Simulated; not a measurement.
# O8Li2Fe2P2, a composed functional: a self-consistent calculation at fixed positions

Program: an electronic-structure code (development build), plane waves with its own PAW datasets. The cell matches entry 7222395 of the Crystallography Open Database, at 1.028 times its volume per atom.

## Input

Lengths are in Å, energies in eV and positions fractional. Keys for the starting density, mixing and convergence are left out.

```yaml
crystal:
  lattice:
    - [2.78704879, 4.16644367, 0.0]
    - [2.78704879, -4.16644367, 0.0]
    - [0.0, 0.0, -6.21527525]
  atoms:
    - { symbol: O, position: [0.695, 0.761, 0.75] }
    - { symbol: O, position: [0.305, 0.239, 0.25] }
    - { symbol: O, position: [0.761, 0.695, 0.25] }
    - { symbol: O, position: [0.239, 0.305, 0.75] }
    - { symbol: Li, position: [0.676, 0.324, 0.75] }
    - { symbol: Li, position: [0.324, 0.676, 0.25] }
    - { symbol: Fe, position: [0.0, 0.0, 0.0] }
    - { symbol: Fe, position: [0.0, 0.0, 0.5] }
    - { symbol: P, position: [0.3504, 0.6496, 0.75] }
    - { symbol: P, position: [0.6496, 0.3504, 0.25] }
    - { symbol: O, position: [0.247, 0.753, 0.957] }
    - { symbol: O, position: [0.753, 0.247, 0.457] }
    - { symbol: O, position: [0.753, 0.247, 0.043] }
    - { symbol: O, position: [0.247, 0.753, 0.543] }
kpoints:
  mp_grid: { grid: [4, 4, 3], shift: [0.0, 0.0, 0.0] }
magnetization:
  spin_polarized: false
scf:
  occupations: { method: fermi_dirac }
  lower_state_search: "off"
hamiltonian:
  pseudopotentials: { kind: paw }
  xc: { exchange: { slater: 0.35, pbe: 0.65 }, correlation: vwn5 }
basis:
  ecutwfc: 420
```

## Result

- Free energy: -15428.3835 eV per cell, -1102.0274 eV per atom (its zero depends on the PAW datasets)
- Energy extrapolated to zero smearing: -15428.2975 eV per cell
- Valence electrons: 96
- k-points at the start of the run: 14
- Spin: not polarised

Electrons near each atom are the smooth valence density's integral over a sphere (radii in Å: O 0.95, Li 1.40, Fe 1.40, P 1.39). The spheres may overlap, only waves up to 11 Å⁻¹ are summed, and the values aren't ionic charges.

| Atom | Electrons |
|---|---|
| O 1 | 5.83 |
| O 2 | 5.83 |
| O 3 | 5.83 |
| O 4 | 5.83 |
| Li 5 | 3.32 |
| Li 6 | 3.32 |
| Fe 7 | 15.44 |
| Fe 8 | 15.44 |
| P 9 | 9.07 |
| P 10 | 9.07 |
| O 11 | 5.89 |
| O 12 | 5.89 |
| O 13 | 5.89 |
| O 14 | 5.89 |

Long-wave Fourier components of the smooth valence density, as its integral over the cell times exp(-iG·r), in electrons:

| h k l | d, Å | Re | Im |
|---|---|---|---|
| 0 1 0 | 4.633 | 19.1 | 0.00 |
| 1 0 0 | 4.633 | 19.1 | 0.00 |
| 1 -1 0 | 4.166 | 20.1 | 0.00 |
| 0 1 1 | 3.715 | -5.85 | 0.00 |
| 0 1 -1 | 3.715 | 5.85 | 0.00 |
| 1 0 1 | 3.715 | 5.85 | 0.00 |
| 1 0 -1 | 3.715 | -5.85 | 0.00 |
| 1 -1 1 | 3.461 | -8.13 | 0.00 |
| 1 -1 -1 | 3.461 | 8.13 | 0.00 |
| 0 0 2 | 3.108 | 13.8 | 0.00 |
| 1 1 0 | 2.787 | 28.6 | 0.00 |
| 0 1 2 | 2.581 | 26.0 | 0.00 |
| 0 1 -2 | 2.581 | 26.0 | 0.00 |
| 1 0 2 | 2.581 | 26.0 | 0.00 |

This state isn't known to be the ground state.
